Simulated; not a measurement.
# GeLiAl, r2SCAN: a self-consistent calculation at fixed positions

Program: an electronic-structure code (development build), plane waves with its own PAW datasets. The cell is a known structure type with other elements put in, at an estimated volume, with no exact symmetry. It was generated, and needn't be a real material.

## Input

Lengths are in Å, energies in eV and positions fractional. Keys for the starting density, mixing and convergence are left out.

```yaml
crystal:
  lattice:
    - [-0.0454975, 3.00984704, 3.00181085]
    - [3.06836948, -0.07382662, 3.03013998]
    - [3.01970176, 2.98950844, -0.0251589]
  atoms:
    - { symbol: Ge, position: [0.516548, 0.515457, 0.510214] }
    - { symbol: Li, position: [0.858187, 0.745309, 0.693682] }
    - { symbol: Al, position: [0.289103, 0.151587, 0.269005] }
kpoints:
  mp_grid: { grid: [5, 5, 5], shift: [0.0, 0.5, 0.5] }
magnetization:
  spin_polarized: false
scf:
  occupations: { method: gaussian, width: 0.1426 }
  lower_state_search: "off"
hamiltonian:
  pseudopotentials: { kind: paw }
  xc: r2scan
basis:
  ecutwfc: 500
```

## Result

- Free energy: -5048.6518 eV per cell, -1682.8839 eV per atom (its zero depends on the PAW datasets)
- Energy extrapolated to zero smearing: -5048.6510 eV per cell
- Valence electrons: 20
- k-points at the start of the run: 63
- Spin: not polarised

Electrons near each atom are the smooth valence density's integral over a sphere (radii in Å: Ge 1.40, Li 1.40, Al 1.40). The spheres may overlap, only waves up to 11 Å⁻¹ are summed, and the values aren't ionic charges.

| Atom | Electrons |
|---|---|
| Ge 1 | 13.19 |
| Li 2 | 2.88 |
| Al 3 | 2.02 |

Long-wave Fourier components of the smooth valence density, as the integral over the cell of the density times exp(-iG·r), in electrons:

| h k l | d, Å | Re | Im |
|---|---|---|---|
| 0 1 0 | 3.572 | -10.3 | 2.37 |
| 1 0 0 | 3.528 | -9.51 | 1.82 |
| 0 0 1 | 3.498 | -11.4 | 1.76 |
| 1 1 1 | 3.459 | -10.9 | 1.60 |
| 0 1 1 | 3.066 | 7.56 | -2.56 |
| 1 0 1 | 3.035 | 7.47 | -0.86 |
| 1 1 0 | 3.028 | 7.70 | -0.99 |
| 1 -1 0 | 2.191 | 8.82 | -0.98 |
| 0 1 -1 | 2.163 | 9.01 | -0.83 |
| 1 2 1 | 2.155 | 8.58 | -3.18 |
| 1 0 -1 | 2.154 | 8.39 | -1.61 |
| 2 1 1 | 2.125 | 7.87 | -3.98 |
| 1 1 2 | 2.124 | 8.71 | -2.37 |
| 0 2 1 | 1.864 | -5.84 | 0.37 |

This state isn't known to be the ground state.
